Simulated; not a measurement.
# Ba2Zr4Si4, r2SCAN0: a self-consistent calculation at fixed positions

Program: an electronic-structure code (development build), plane waves with its own PAW datasets. The cell is a known structure type with other elements put in, then strained and with its atoms displaced. It was generated, and needn't be a real material.

## Input

Lengths are in Å, energies in eV and positions fractional. Keys for the starting density, mixing and convergence are left out.

```yaml
crystal:
  lattice:
    - [4.605275, 0.05679, 0.055514]
    - [0.05679, 4.492479, 0.11115]
    - [0.129858, 0.260003, 10.747608]
  atoms:
    - { symbol: Ba, position: [0.247362, 0.249252, 0.750336] }
    - { symbol: Ba, position: [0.755631, 0.755796, 0.252902] }
    - { symbol: Zr, position: [0.255186, 0.251708, 0.133463] }
    - { symbol: Zr, position: [0.740307, 0.738308, 0.867325] }
    - { symbol: Zr, position: [0.757728, 0.248501, 0.495488] }
    - { symbol: Zr, position: [0.258977, 0.743776, 0.497931] }
    - { symbol: Si, position: [0.247876, 0.247019, 0.37404] }
    - { symbol: Si, position: [0.740565, 0.758848, 0.626686] }
    - { symbol: Si, position: [0.758729, 0.254621, 0.002311] }
    - { symbol: Si, position: [0.246902, 0.744727, 0.000657] }
kpoints:
  mp_grid: { grid: [3, 3, 1], shift: [0, 0, 0] }
magnetization:
  spin_polarized: false
scf:
  occupations: { method: fermi_dirac }
hamiltonian:
  pseudopotentials: { kind: paw }
  xc: r2scan0
basis:
  ecutwfc: 500
```

## Result

The hybrid ran on the mesh above. Its free energy and density were then corrected to a 4×4×2 mesh, by adding the change that an r2SCAN run showed between the two meshes.

- Free energy: -31263.1989 eV per cell, -3126.3199 eV per atom (its zero depends on the PAW datasets)
- Valence electrons: 84
- k-points at the start of the run: 5
- Spin: not polarised

Electrons near each atom are the smooth valence density's integral over a sphere (radii in Å: Ba 1.40, Zr 1.40, Si 1.40). The spheres may overlap, only waves up to 11 Å⁻¹ are summed, and the values aren't ionic charges.

| Atom | Electrons |
|---|---|
| Ba 1 | 7.45 |
| Ba 2 | 7.46 |
| Zr 3 | 10.17 |
| Zr 4 | 10.16 |
| Zr 5 | 10.20 |
| Zr 6 | 10.19 |
| Si 7 | 3.79 |
| Si 8 | 3.73 |
| Si 9 | 3.44 |
| Si 10 | 3.44 |

Long-wave Fourier components of the smooth valence density, as its integral over the cell times exp(-iG·r), in electrons:

| h k l | d, Å | Re | Im |
|---|---|---|---|
| 0 0 1 | 10.736 | -5.44 | -0.56 |
| 0 0 2 | 5.368 | 8.73 | 0.96 |
| 1 0 0 | 4.603 | -0.52 | -0.03 |
| 0 1 0 | 4.487 | -0.73 | -0.04 |
| 1 0 1 | 4.267 | -4.21 | -0.50 |
| 0 1 1 | 4.214 | -4.76 | -0.57 |
| 1 0 -1 | 4.196 | 3.78 | 0.32 |
| 0 1 -1 | 4.071 | 3.77 | 0.39 |
| 0 0 3 | 3.579 | -19.5 | -0.94 |
| 1 0 2 | 3.535 | -10.8 | 0.00 |
| 0 1 2 | 3.528 | -10.8 | -0.45 |
| 1 0 -2 | 3.455 | 10.5 | 0.09 |
| 0 1 -2 | 3.364 | 9.70 | 0.55 |
| 1 1 0 | 3.253 | -7.91 | -0.87 |

This state isn't known to be the ground state.
